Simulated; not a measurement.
# C4B4Dy2, a composed functional: a self-consistent calculation at fixed positions

Program: an electronic-structure code (development build), plane waves with its own PAW datasets. The cell matches entry 1522266 of the Crystallography Open Database, at 0.995 times its volume per atom.

## Input

Lengths are in Å, energies in eV and positions fractional. Keys for the starting density, mixing and convergence are left out.

```yaml
crystal:
  lattice:
    - [5.332426, 0.0, 0.0]
    - [0.0, 5.332426, 0.0]
    - [0.0, 0.0, 3.535652]
  atoms:
    - { symbol: C, position: [0.163, 0.663, 0.5] }
    - { symbol: C, position: [0.337, 0.163, 0.5] }
    - { symbol: C, position: [0.837, 0.337, 0.5] }
    - { symbol: C, position: [0.663, 0.837, 0.5] }
    - { symbol: B, position: [0.364, 0.864, 0.5] }
    - { symbol: B, position: [0.136, 0.364, 0.5] }
    - { symbol: B, position: [0.636, 0.136, 0.5] }
    - { symbol: B, position: [0.864, 0.636, 0.5] }
    - { symbol: Dy, position: [0.0, 0.0, 0.0] }
    - { symbol: Dy, position: [0.5, 0.5, 0.0] }
kpoints:
  mp_grid: { grid: [4, 4, 5], shift: [0.5, 0.5, 0.0] }
magnetization:
  spin_polarized: false
scf:
  occupations: { method: cold, width: 0.0918 }
  lower_state_search: "off"
hamiltonian:
  pseudopotentials: { kind: paw }
  xc: { exchange: { pbe: 0.51, slater: 0.49 }, correlation: pbe }
basis:
  ecutwfc: 420
```

## Result

- Free energy: -22504.7244 eV per cell, -2250.4724 eV per atom (its zero depends on the PAW datasets)
- Energy extrapolated to zero smearing: -22504.7151 eV per cell
- Valence electrons: 68
- k-points at the start of the run: 9
- Spin: not polarised

Electrons near each atom are the smooth valence density's integral over a sphere (radii in Å: C 1.06, B 1.15, Dy 1.40). The spheres may overlap, only waves up to 11 Å⁻¹ are summed, and the values aren't ionic charges.

| Atom | Electrons |
|---|---|
| C 1 | 4.29 |
| C 2 | 4.29 |
| C 3 | 4.29 |
| C 4 | 4.29 |
| B 5 | 3.83 |
| B 6 | 3.83 |
| B 7 | 3.83 |
| B 8 | 3.83 |
| Dy 9 | 18.04 |
| Dy 10 | 18.04 |

Long-wave Fourier components of the smooth valence density, as its integral over the cell times exp(-iG·r), in electrons:

| h k l | d, Å | Re | Im |
|---|---|---|---|
| 1 1 0 | 3.771 | 23.0 | 0.00 |
| 1 -1 0 | 3.771 | 23.0 | 0.00 |
| 0 0 1 | 3.536 | 10.3 | 0.00 |
| 0 2 0 | 2.666 | 18.4 | 0.00 |
| 2 0 0 | 2.666 | 18.4 | 0.00 |
| 1 1 1 | 2.579 | 26.4 | 0.00 |
| 1 1 -1 | 2.579 | 26.4 | 0.00 |
| 1 -1 1 | 2.579 | 26.4 | 0.00 |
| 1 -1 -1 | 2.579 | 26.4 | 0.00 |
| 1 2 0 | 2.385 | -2.79 | 0.00 |
| 1 -2 0 | 2.385 | 2.79 | 0.00 |
| 2 1 0 | 2.385 | 2.79 | 0.00 |
| 2 -1 0 | 2.385 | -2.79 | 0.00 |
| 0 2 1 | 2.129 | 21.7 | 0.00 |

This state isn't known to be the ground state.
